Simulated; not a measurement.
# Cd2NaVCl6, a composed functional: a self-consistent calculation at fixed positions

Program: an electronic-structure code (development build), plane waves with its own PAW datasets. The cell is a known structure type with other elements put in, at an estimated volume. It was generated, and needn't be a real material.

## Input

Lengths are in Å, energies in eV and positions fractional. Keys for the starting density, mixing and convergence are left out.

```yaml
crystal:
  lattice:
    - [0.0, 4.925085, 4.925085]
    - [4.925085, 0.0, 4.925085]
    - [4.925085, 4.925085, 0.0]
  atoms:
    - { symbol: Cd, position: [0.25, 0.25, 0.25] }
    - { symbol: Cd, position: [0.75, 0.75, 0.75] }
    - { symbol: Na, position: [0.5, 0.5, 0.5] }
    - { symbol: V, position: [0.0, 0.0, 0.0] }
    - { symbol: Cl, position: [0.23135, 0.76865, 0.76865] }
    - { symbol: Cl, position: [0.76865, 0.23135, 0.76865] }
    - { symbol: Cl, position: [0.76865, 0.23135, 0.23135] }
    - { symbol: Cl, position: [0.23135, 0.76865, 0.23135] }
    - { symbol: Cl, position: [0.76865, 0.76865, 0.23135] }
    - { symbol: Cl, position: [0.23135, 0.23135, 0.76865] }
kpoints:
  mp_grid: { grid: [2, 2, 2], shift: [0, 0, 0] }
magnetization:
  spin_polarized: false
scf:
  occupations: { method: gaussian, width: 0.1133 }
hamiltonian:
  pseudopotentials: { kind: paw }
  xc:
    exchange: pbe
    correlation: pbe
    exx: { coeff: 0.427, omega: 0.153 }
total_charge: -1
basis:
  ecutwfc: 420
```

## Result

The hybrid ran on the mesh above. Its free energy and density were then corrected to a 3×3×3 mesh, by adding the change that a PBE run showed between the two meshes.

- Free energy: -27404.3617 eV per cell, -2740.4362 eV per atom (its zero depends on the PAW datasets)
- Valence electrons: 105
- k-points at the start of the run: 3
- Spin: not polarised

Electrons near each atom are the smooth valence density's integral over a sphere (radii in Å: Cd 1.40, Na 1.40, V 1.40, Cl 1.28). The spheres may overlap, only waves up to 11 Å⁻¹ are summed, and the values aren't ionic charges.

| Atom | Electrons |
|---|---|
| Cd 1 | 18.58 |
| Cd 2 | 18.58 |
| Na 3 | 8.37 |
| V 4 | 12.53 |
| Cl 5 | 6.32 |
| Cl 6 | 6.32 |
| Cl 7 | 6.32 |
| Cl 8 | 6.32 |
| Cl 9 | 6.32 |
| Cl 10 | 6.32 |

Long-wave Fourier components of the smooth valence density, as its integral over the cell times exp(-iG·r), in electrons:

| h k l | d, Å | Re | Im |
|---|---|---|---|
| 0 0 1 | 5.687 | 7.21 | 0.00 |
| 0 1 0 | 5.687 | 7.21 | 0.00 |
| 1 0 0 | 5.687 | 7.21 | 0.00 |
| 1 1 1 | 5.687 | 7.21 | 0.00 |
| 0 1 1 | 4.925 | -4.48 | 0.00 |
| 1 0 1 | 4.925 | -4.48 | 0.00 |
| 1 1 0 | 4.925 | -4.48 | 0.00 |
| 1 2 1 | 3.483 | 37.4 | 0.00 |
| 2 1 1 | 3.483 | 37.4 | 0.00 |
| 0 1 -1 | 3.483 | 37.4 | 0.00 |
| 1 0 -1 | 3.483 | 37.4 | 0.00 |
| 1 1 2 | 3.483 | 37.4 | 0.00 |
| 1 -1 0 | 3.483 | 37.4 | 0.00 |
| 0 1 2 | 2.970 | 0.72 | 0.00 |

This state isn't known to be the ground state.
